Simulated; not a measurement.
# Tb2O3, a composed functional +U: a self-consistent calculation at fixed positions

Program: an electronic-structure code (development build), plane waves with its own PAW datasets. The cell is a known structure type with other elements put in, at an estimated volume. It was generated, and needn't be a real material.

## Input

Lengths are in Å, energies in eV and positions fractional. Keys for the starting density, mixing and convergence are left out.

```yaml
crystal:
  lattice:
    - [3.776418, 0.0, 0.0]
    - [-1.888209, 3.270476, 0.0]
    - [0.0, 0.0, 5.885327]
  atoms:
    - { symbol: Tb, position: [0.3333, 0.6667, 0.25] }
    - { symbol: Tb, position: [0.6667, 0.3333, 0.75] }
    - { symbol: O, position: [0.25, 0.25, 0.0] }
    - { symbol: O, position: [0.75, 0.0, 0.0] }
    - { symbol: O, position: [0.0, 0.75, 0.0] }
kpoints:
  mp_grid: { grid: [6, 6, 3], shift: [0.0, 0.0, 0.5] }
magnetization:
  spin_polarized: false
scf:
  occupations: { method: gaussian, width: 0.0766 }
hamiltonian:
  pseudopotentials: { kind: paw }
  xc: { exchange: { rpbe: 0.18, pbe: 0.82 }, correlation: lda }
  hubbard: { projectors: atomic, sites: [{ species: Tb, l: f, u_eff: 3.93 }] }
basis:
  ecutwfc: 420
```

## Result

- Free energy: -21748.8881 eV per cell, -4349.7776 eV per atom (its zero depends on the PAW datasets)
- Energy extrapolated to zero smearing: -21748.8800 eV per cell
- Valence electrons: 56
- k-points at the start of the run: 34
- Spin: not polarised

Electrons near each atom are the smooth valence density's integral over a sphere (radii in Å: Tb 1.40, O 0.95). The spheres may overlap, only waves up to 11 Å⁻¹ are summed, and the values aren't ionic charges.

| Atom | Electrons |
|---|---|
| Tb 1 | 17.34 |
| Tb 2 | 17.34 |
| O 3 | 5.87 |
| O 4 | 5.87 |
| O 5 | 5.87 |

Eigenvalues of the Hubbard occupation matrices (for one spin):

- Tb 1 4f: 0.02 0.10 0.10 1.00 1.00 1.00 1.00
- Tb 2 4f: 0.02 0.10 0.10 1.00 1.00 1.00 1.00

Long-wave Fourier components of the smooth valence density, as the integral over the cell of the density times exp(-iG·r), in electrons:

| h k l | d, Å | Re | Im |
|---|---|---|---|
| 0 0 1 | 5.885 | 16.7 | 0.00 |
| 0 1 0 | 3.271 | -7.85 | 0.00 |
| 1 0 0 | 3.271 | -7.85 | 0.00 |
| 1 -1 0 | 3.271 | -7.87 | 0.00 |
| 0 0 2 | 2.943 | -9.50 | 0.00 |
| 0 1 1 | 2.859 | 23.6 | 0.00 |
| 0 1 -1 | 2.859 | -15.4 | 0.00 |
| 1 0 1 | 2.859 | -15.4 | 0.00 |
| 1 0 -1 | 2.859 | 23.6 | 0.00 |
| 1 -1 1 | 2.859 | 23.6 | 0.00 |
| 1 -1 -1 | 2.859 | -15.4 | 0.00 |
| 0 1 2 | 2.188 | 11.8 | 0.00 |
| 0 1 -2 | 2.188 | 11.9 | 0.00 |
| 1 0 2 | 2.188 | 11.9 | 0.00 |

This state isn't known to be the ground state. Spin polarisation was switched off, and a magnetic state may lie much lower.
